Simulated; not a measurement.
# PtMg, r2SCAN: a self-consistent calculation at fixed positions

Program: an electronic-structure code (development build), plane waves with its own PAW datasets. The cell is a known structure type with other elements put in, at an estimated volume, with no exact symmetry. It was generated, and needn't be a real material.

## Input

Lengths are in Å, energies in eV and positions fractional. Keys for the starting density, mixing and convergence are left out.

```yaml
crystal:
  lattice:
    - [3.15739754, 0.04739294, -0.01900099]
    - [0.04739294, 3.19053676, -0.11207435]
    - [-0.01900099, -0.11207435, 3.23052705]
  atoms:
    - { symbol: Pt, position: [0.513581, 0.530649, 0.490948] }
    - { symbol: Mg, position: [0.997898, 0.998117, 0.010926] }
kpoints:
  mp_grid: { grid: [6, 6, 6], shift: [0.0, 0.5, 0.5] }
magnetization:
  spin_polarized: false
scf:
  occupations: { method: fermi_dirac, width: 0.0291 }
  lower_state_search: "off"
hamiltonian:
  pseudopotentials: { kind: paw }
  xc: r2scan
basis:
  ecutwfc: 500
```

## Result

- Free energy: -14464.8575 eV per cell, -7232.4287 eV per atom (its zero depends on the PAW datasets)
- Energy extrapolated to zero smearing: -14464.8556 eV per cell
- Valence electrons: 28
- k-points at the start of the run: 108
- Spin: not polarised

Electrons near each atom are the smooth valence density's integral over a sphere (radii in Å: Pt 1.40, Mg 1.40). The spheres may overlap, only waves up to 11 Å⁻¹ are summed, and the values aren't ionic charges.

| Atom | Electrons |
|---|---|
| Pt 1 | 16.99 |
| Mg 2 | 9.25 |

Long-wave Fourier components of the smooth valence density, as its integral over the cell times exp(-iG·r), in electrons:

| h k l | d, Å | Re | Im |
|---|---|---|---|
| 0 0 1 | 3.224 | -4.29 | -1.18 |
| 0 1 0 | 3.184 | -3.99 | 2.31 |
| 1 0 0 | 3.156 | -4.08 | 1.08 |
| 0 1 -1 | 2.349 | 14.2 | -1.52 |
| 1 1 0 | 2.275 | 13.7 | -1.99 |
| 1 0 -1 | 2.267 | 13.9 | -0.60 |
| 1 0 1 | 2.244 | 13.8 | -0.56 |
| 1 -1 0 | 2.209 | 13.5 | 0.81 |
| 0 1 1 | 2.191 | 13.4 | -1.34 |
| 1 1 -1 | 1.911 | 0.04 | 2.45 |
| 1 -1 1 | 1.858 | 0.01 | -1.27 |
| 1 1 1 | 1.811 | 0.25 | 0.92 |
| 1 -1 -1 | 1.789 | 0.21 | 0.11 |
| 0 0 2 | 1.612 | 8.89 | -0.21 |

This state isn't known to be the ground state.
